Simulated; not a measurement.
# Tl4S4, r2SCAN: a self-consistent calculation at fixed positions

Program: an electronic-structure code (development build), plane waves with its own PAW datasets. The cell is a known structure type with other elements put in, at an estimated volume, with no exact symmetry. It was generated, and needn't be a real material.

## Input

Lengths are in Å, energies in eV and positions fractional. Keys for the starting density, mixing and convergence are left out.

```yaml
crystal:
  lattice:
    - [2.09221334, 3.72514114, 0.06044056]
    - [-1.90407644, 3.61652022, 0.05398893]
    - [0.02300489, 0.23558907, 14.58271799]
  atoms:
    - { symbol: Tl, position: [0.339622, 0.335609, 0.10222] }
    - { symbol: Tl, position: [0.680803, 0.66171, 0.594186] }
    - { symbol: Tl, position: [0.313077, 0.375023, 0.399395] }
    - { symbol: Tl, position: [0.661187, 0.669724, 0.892202] }
    - { symbol: S, position: [0.96171, 0.056646, 0.996701] }
    - { symbol: S, position: [0.00629, 0.006717, 0.507391] }
    - { symbol: S, position: [0.654004, 0.681339, 0.25472] }
    - { symbol: S, position: [0.314011, 0.333968, 0.751144] }
kpoints:
  mp_grid: { grid: [5, 5, 2], shift: [0.0, 0.5, 0.5] }
magnetization:
  spin_polarized: false
scf:
  occupations: { method: fermi_dirac }
  lower_state_search: "off"
hamiltonian:
  pseudopotentials: { kind: paw }
  xc: r2scan
basis:
  ecutwfc: 500
```

## Result

- Free energy: -49458.1177 eV per cell, -6182.2647 eV per atom (its zero depends on the PAW datasets)
- Energy extrapolated to zero smearing: -49458.0699 eV per cell
- Valence electrons: 76
- k-points at the start of the run: 25
- Spin: not polarised

Electrons near each atom are the smooth valence density's integral over a sphere (radii in Å: Tl 1.40, S 1.32). The spheres may overlap, only waves up to 11 Å⁻¹ are summed, and the values aren't ionic charges.

| Atom | Electrons |
|---|---|
| Tl 1 | 11.16 |
| Tl 2 | 11.21 |
| Tl 3 | 11.17 |
| Tl 4 | 11.15 |
| S 5 | 5.28 |
| S 6 | 5.32 |
| S 7 | 5.01 |
| S 8 | 5.01 |

Long-wave Fourier components of the smooth valence density, as its integral over the cell times exp(-iG·r), in electrons:

| h k l | d, Å | Re | Im |
|---|---|---|---|
| 0 0 1 | 14.577 | -0.83 | 0.32 |
| 0 0 2 | 7.289 | 13.1 | 0.63 |
| 0 0 3 | 4.859 | -2.31 | 0.76 |
| 1 1 0 | 3.666 | -12.3 | 0.00 |
| 0 0 4 | 3.644 | -13.2 | -2.89 |
| 1 0 0 | 3.586 | -11.7 | 0.21 |
| 1 1 1 | 3.582 | 11.6 | -1.16 |
| 1 1 -1 | 3.529 | -11.2 | 0.83 |
| 1 0 1 | 3.497 | -12.4 | 1.24 |
| 1 0 -1 | 3.469 | 9.46 | -0.02 |
| 0 1 0 | 3.431 | -14.1 | 0.10 |
| 0 1 1 | 3.349 | -8.02 | -1.18 |
| 0 1 -1 | 3.330 | 11.0 | -3.07 |
| 1 1 2 | 3.317 | 5.73 | 0.34 |

This state isn't known to be the ground state.
